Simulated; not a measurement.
# Cs2FeF6Na, PBEsol +U: a self-consistent calculation at fixed positions

Program: an electronic-structure code (development build), plane waves with its own PAW datasets. The cell matches entry 1540079 of the Crystallography Open Database, at 1.040 times its volume per atom.

## Input

Lengths are in Å, energies in eV and positions fractional. Keys for the starting density, mixing and convergence are left out.

```yaml
crystal:
  lattice:
    - [0.0, 4.42745244, 4.42745244]
    - [4.42745244, 0.0, 4.42745244]
    - [4.42745244, 4.42745244, 0.0]
  atoms:
    - { symbol: Cs, position: [0.25, 0.25, 0.25] }
    - { symbol: Cs, position: [0.75, 0.75, 0.75] }
    - { symbol: Fe, position: [0.0, 0.0, 0.0], spin: 4.0 }
    - { symbol: F, position: [0.7769, 0.2231, 0.2231] }
    - { symbol: F, position: [0.2231, 0.7769, 0.2231] }
    - { symbol: F, position: [0.2231, 0.7769, 0.7769] }
    - { symbol: F, position: [0.7769, 0.2231, 0.7769] }
    - { symbol: F, position: [0.2231, 0.2231, 0.7769] }
    - { symbol: F, position: [0.7769, 0.7769, 0.2231] }
    - { symbol: Na, position: [0.5, 0.5, 0.5] }
kpoints:
  mp_grid: { grid: [4, 4, 4], shift: [0.0, 0.0, 0.0] }
magnetization:
  spin_polarized: true
scf:
  occupations: { method: gaussian, width: 0.0919 }
  lower_state_search: "off"
hamiltonian:
  pseudopotentials: { kind: paw }
  xc: pbesol
  hubbard:
    projectors: all-electron-ortho-atomic
    sites: [{ species: Fe, l: d, u_eff: 4.84 }]
basis:
  ecutwfc: 420
```

## Result

- Free energy: -21906.7000 eV per cell, -2190.6700 eV per atom (its zero depends on the PAW datasets)
- Energy extrapolated to zero smearing: -21906.7000 eV per cell
- Valence electrons: 85
- k-points at the start of the run: 8
- Spin: collinear
- Total spin moment of the cell: about 5.0 μB

Electrons near each atom are the smooth valence density's integral over a sphere (radii in Å: Cs 1.40, Fe 1.40, F 0.96, Na 1.40). The spheres may overlap, only waves up to 11 Å⁻¹ are summed, and the values aren't ionic charges. The spin moments are the program's own, from other spheres that don't overlap.

| Atom | Electrons | Spin moment, μB |
|---|---|---|
| Cs 1 | 6.70 | 0.00 |
| Cs 2 | 6.70 | 0.00 |
| Fe 3 | 15.68 | 4.05 |
| F 4 | 6.69 | 0.09 |
| F 5 | 6.69 | 0.09 |
| F 6 | 6.69 | 0.09 |
| F 7 | 6.69 | 0.09 |
| F 8 | 6.69 | 0.09 |
| F 9 | 6.69 | 0.09 |
| Na 10 | 8.24 | 0.00 |

Eigenvalues of the Hubbard occupation matrices (spin up; spin down):

- Fe 3 3d: 0.99 0.99 1.00 1.00 1.00; 0.08 0.08 0.08 0.21 0.21

Long-wave Fourier components of the smooth valence density, as the integral over the cell of the density times exp(-iG·r), in electrons:

| h k l | d, Å | Re | Im |
|---|---|---|---|
| 0 0 1 | 5.112 | 12.4 | 0.00 |
| 0 1 0 | 5.112 | 12.4 | 0.00 |
| 1 0 0 | 5.112 | 12.4 | 0.00 |
| 1 1 1 | 5.112 | 12.4 | 0.00 |
| 0 1 1 | 4.428 | 23.5 | 0.00 |
| 1 0 1 | 4.428 | 23.5 | 0.00 |
| 1 1 0 | 4.428 | 23.5 | 0.00 |
| 0 1 -1 | 3.131 | 14.5 | 0.00 |
| 1 0 -1 | 3.131 | 14.5 | 0.00 |
| 1 1 2 | 3.131 | 14.5 | 0.00 |
| 1 2 1 | 3.131 | 14.5 | 0.00 |
| 1 -1 0 | 3.131 | 14.5 | 0.00 |
| 2 1 1 | 3.131 | 14.5 | 0.00 |
| 0 1 2 | 2.670 | 2.45 | 0.00 |

This state isn't known to be the ground state.
